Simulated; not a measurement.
# Si4Cu4Nb5, a composed functional: a self-consistent calculation at fixed positions

Program: an electronic-structure code (development build), plane waves with its own PAW datasets. The cell is strained, with displaced atoms. It was generated, and needn't be a real material.

## Input

Lengths are in Å, energies in eV and positions fractional. Keys for the starting density, mixing and convergence are left out.

```yaml
crystal:
  lattice:
    - [-0.01672, -0.028681, 3.683099]
    - [5.168696, -5.158481, 1.858477]
    - [5.314545, 5.28761, -1.905803]
  atoms:
    - { symbol: Si, position: [0.174695, 0.210014, 0.69862] }
    - { symbol: Si, position: [0.446584, 0.339782, 0.210296] }
    - { symbol: Si, position: [0.773035, 0.775632, 0.32282] }
    - { symbol: Si, position: [0.630049, 0.641791, 0.825308] }
    - { symbol: Cu, position: [0.406413, 0.684371, 0.465822] }
    - { symbol: Cu, position: [0.036872, 0.552741, 0.6937] }
    - { symbol: Cu, position: [0.676659, 0.354525, 0.512919] }
    - { symbol: Cu, position: [0.910466, 0.46199, 0.349953] }
    - { symbol: Nb, position: [0.097469, 0.041175, 0.328088] }
    - { symbol: Nb, position: [0.220992, 0.736561, 0.052] }
    - { symbol: Nb, position: [0.925721, 0.970738, 0.683985] }
    - { symbol: Nb, position: [0.754981, 0.338124, 0.940744] }
    - { symbol: Nb, position: [0.495798, 0.000427, 0.979471] }
kpoints:
  mp_grid: { grid: [5, 3, 3], shift: [0.5, 0.0, 0.0] }
magnetization:
  spin_polarized: false
scf:
  occupations: { method: fermi_dirac }
  lower_state_search: "off"
hamiltonian:
  pseudopotentials: { kind: paw }
  xc: { exchange: r2scan, correlation: pbe }
basis:
  ecutwfc: 500
```

## Result

- Free energy: -51893.7046 eV per cell, -3991.8234 eV per atom (its zero depends on the PAW datasets)
- Energy extrapolated to zero smearing: -51893.6180 eV per cell
- Valence electrons: 157
- k-points at the start of the run: 23
- Spin: not polarised

Electrons near each atom are the smooth valence density's integral over a sphere (radii in Å: Si 1.40, Cu 1.40, Nb 1.40). The spheres may overlap, only waves up to 11 Å⁻¹ are summed, and the values aren't ionic charges.

| Atom | Electrons |
|---|---|
| Si 1 | 4.17 |
| Si 2 | 3.72 |
| Si 3 | 3.92 |
| Si 4 | 4.20 |
| Cu 5 | 19.02 |
| Cu 6 | 19.12 |
| Cu 7 | 19.43 |
| Cu 8 | 19.42 |
| Nb 9 | 11.13 |
| Nb 10 | 11.44 |
| Nb 11 | 11.41 |
| Nb 12 | 11.33 |
| Nb 13 | 11.45 |

Long-wave Fourier components of the smooth valence density, as its integral over the cell times exp(-iG·r), in electrons:

| h k l | d, Å | Re | Im |
|---|---|---|---|
| 0 0 1 | 7.480 | -29.7 | 2.23 |
| 0 1 0 | 7.298 | -28.4 | 4.50 |
| 0 1 1 | 5.240 | 26.0 | -0.13 |
| 0 1 -1 | 5.207 | 27.7 | 1.55 |
| 0 0 2 | 3.740 | 18.6 | 13.4 |
| 0 2 0 | 3.649 | 18.8 | 5.64 |
| 1 1 -1 | 3.489 | 5.91 | 18.5 |
| 1 0 -1 | 3.484 | -2.59 | -14.6 |
| 1 1 0 | 3.465 | 19.5 | -18.7 |
| 1 0 0 | 3.455 | 14.0 | 9.78 |
| 0 1 2 | 3.337 | 3.30 | -5.78 |
| 0 1 -2 | 3.320 | -10.4 | 6.20 |
| 0 2 1 | 3.288 | 0.05 | 6.13 |
| 0 2 -1 | 3.271 | -11.9 | -4.60 |

This state isn't known to be the ground state.
